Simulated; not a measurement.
# YRh3, r2SCAN with spin-orbit coupling: a self-consistent calculation at fixed positions

Program: an electronic-structure code (development build), plane waves with its own PAW datasets. The cell is a known structure type with other elements put in, then strained and with its atoms displaced. It was generated, and needn't be a real material.

## Input

Lengths are in Å, energies in eV and positions fractional. Keys for the starting density, mixing and convergence are left out.

```yaml
crystal:
  lattice:
    - [4.014935, -0.014128, -0.003439]
    - [-0.014128, 4.01194, -0.003008]
    - [-0.003439, -0.003008, 4.071249]
  atoms:
    - { symbol: "Y", position: [0.003583, 0.014612, 0.994433] }
    - { symbol: Rh, position: [0.019719, 0.526366, 0.482492] }
    - { symbol: Rh, position: [0.513811, 0.003212, 0.470848] }
    - { symbol: Rh, position: [0.445783, 0.47573, 0.035721] }
kpoints:
  mp_grid: { grid: [5, 5, 5], shift: [0.0, 0.5, 0.0] }
magnetization:
  noncollinear: true
  spin_orbit: true
scf:
  occupations: { method: fermi_dirac }
hamiltonian:
  pseudopotentials: { kind: paw_fr }
  xc: r2scan
basis:
  ecutwfc: 500
```

## Result

- Free energy: -23081.7323 eV per cell, -5770.4331 eV per atom (its zero depends on the PAW datasets)
- Energy extrapolated to zero smearing: -23081.6713 eV per cell
- Valence electrons: 62
- k-points at the start of the run: 63
- Spin: spinor wavefunctions, with every site's spin moment under 0.01 μB

Electrons near each atom are the smooth valence density's integral over a sphere (radii in Å: Y 1.40, Rh 1.40). The spheres may overlap, only waves up to 11 Å⁻¹ are summed, and the values aren't ionic charges.

| Atom | Electrons |
|---|---|
| Y 1 | 9.23 |
| Rh 2 | 16.36 |
| Rh 3 | 16.34 |
| Rh 4 | 16.42 |

Long-wave Fourier components of the smooth valence density, as its integral over the cell times exp(-iG·r), in electrons:

| h k l | d, Å | Re | Im |
|---|---|---|---|
| 0 0 1 | 4.071 | -6.07 | -6.51 |
| 1 0 0 | 4.015 | -5.31 | -5.00 |
| 0 1 0 | 4.012 | -5.70 | -0.75 |
| 1 0 -1 | 2.861 | -3.82 | -6.18 |
| 0 1 -1 | 2.860 | -4.82 | -5.15 |
| 1 0 1 | 2.856 | -5.29 | -0.02 |
| 0 1 1 | 2.855 | -5.18 | -1.81 |
| 1 -1 0 | 2.848 | -5.46 | 2.52 |
| 1 1 0 | 2.828 | -6.05 | 8.28 |
| 1 -1 -1 | 2.334 | 27.5 | 0.84 |
| 1 -1 1 | 2.333 | 28.3 | 2.31 |
| 1 1 -1 | 2.325 | 25.3 | -0.69 |
| 1 1 1 | 2.320 | 27.8 | 1.07 |
| 0 0 2 | 2.036 | 22.2 | 1.13 |

This state isn't known to be the ground state.
